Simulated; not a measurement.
# Cl2S2Sm2, r2SCAN: a self-consistent calculation at fixed positions

Program: an electronic-structure code (development build), plane waves with its own PAW datasets. The cell is a known structure type with other elements put in, at an estimated volume. It was generated, and needn't be a real material.

## Input

Lengths are in Å, energies in eV and positions fractional. Keys for the starting density, mixing and convergence are left out.

```yaml
crystal:
  lattice:
    - [4.263724, 0.0, 0.0]
    - [-2.131862, 3.692497, 0.0]
    - [0.0, -2.461662, 10.233566]
  atoms:
    - { symbol: Cl, position: [0.1159, 0.2318, 0.3477] }
    - { symbol: Cl, position: [0.8841, 0.7682, 0.6523] }
    - { symbol: S, position: [0.3017, 0.6034, 0.9051] }
    - { symbol: S, position: [0.6983, 0.3966, 0.0949] }
    - { symbol: Sm, position: [0.3885, 0.777, 0.1655] }
    - { symbol: Sm, position: [0.6115, 0.223, 0.8345] }
kpoints:
  mp_grid: { grid: [5, 5, 2], shift: [0.0, 0.5, 0.5] }
magnetization:
  spin_polarized: false
scf:
  occupations: { method: fermi_dirac }
  lower_state_search: standard
hamiltonian:
  pseudopotentials: { kind: paw }
  xc: r2scan
basis:
  ecutwfc: 500
```

## Result

- Free energy: -20497.6556 eV per cell, -3416.2759 eV per atom (its zero depends on the PAW datasets)
- Energy extrapolated to zero smearing: -20497.4370 eV per cell
- Valence electrons: 58
- k-points at the start of the run: 15
- Spin: not polarised

Electrons near each atom are the smooth valence density's integral over a sphere (radii in Å: Cl 1.28, S 1.32, Sm 1.40). The spheres may overlap, only waves up to 11 Å⁻¹ are summed, and the values aren't ionic charges.

| Atom | Electrons |
|---|---|
| Cl 1 | 6.17 |
| Cl 2 | 6.17 |
| S 3 | 5.65 |
| S 4 | 5.65 |
| Sm 5 | 13.74 |
| Sm 6 | 13.74 |

Long-wave Fourier components of the smooth valence density, as its integral over the cell times exp(-iG·r), in electrons:

| h k l | d, Å | Re | Im |
|---|---|---|---|
| 0 0 1 | 10.234 | 16.7 | 0.00 |
| 0 0 2 | 5.117 | -12.2 | 0.00 |
| 1 0 0 | 3.666 | -11.1 | 0.00 |
| 1 -1 0 | 3.666 | -11.1 | 0.00 |
| 0 1 -1 | 3.666 | -11.1 | 0.00 |
| 1 0 -1 | 3.590 | -1.27 | 0.00 |
| 1 -1 1 | 3.590 | -1.27 | 0.00 |
| 0 1 0 | 3.590 | -1.27 | 0.00 |
| 0 0 3 | 3.411 | -12.9 | 0.00 |
| 1 0 1 | 3.327 | -24.0 | 0.00 |
| 1 -1 -1 | 3.327 | -24.0 | 0.00 |
| 0 1 -2 | 3.327 | -24.0 | 0.00 |
| 1 0 -2 | 3.164 | 4.30 | 0.00 |
| 1 -1 2 | 3.164 | 4.30 | 0.00 |

This state isn't known to be the ground state.
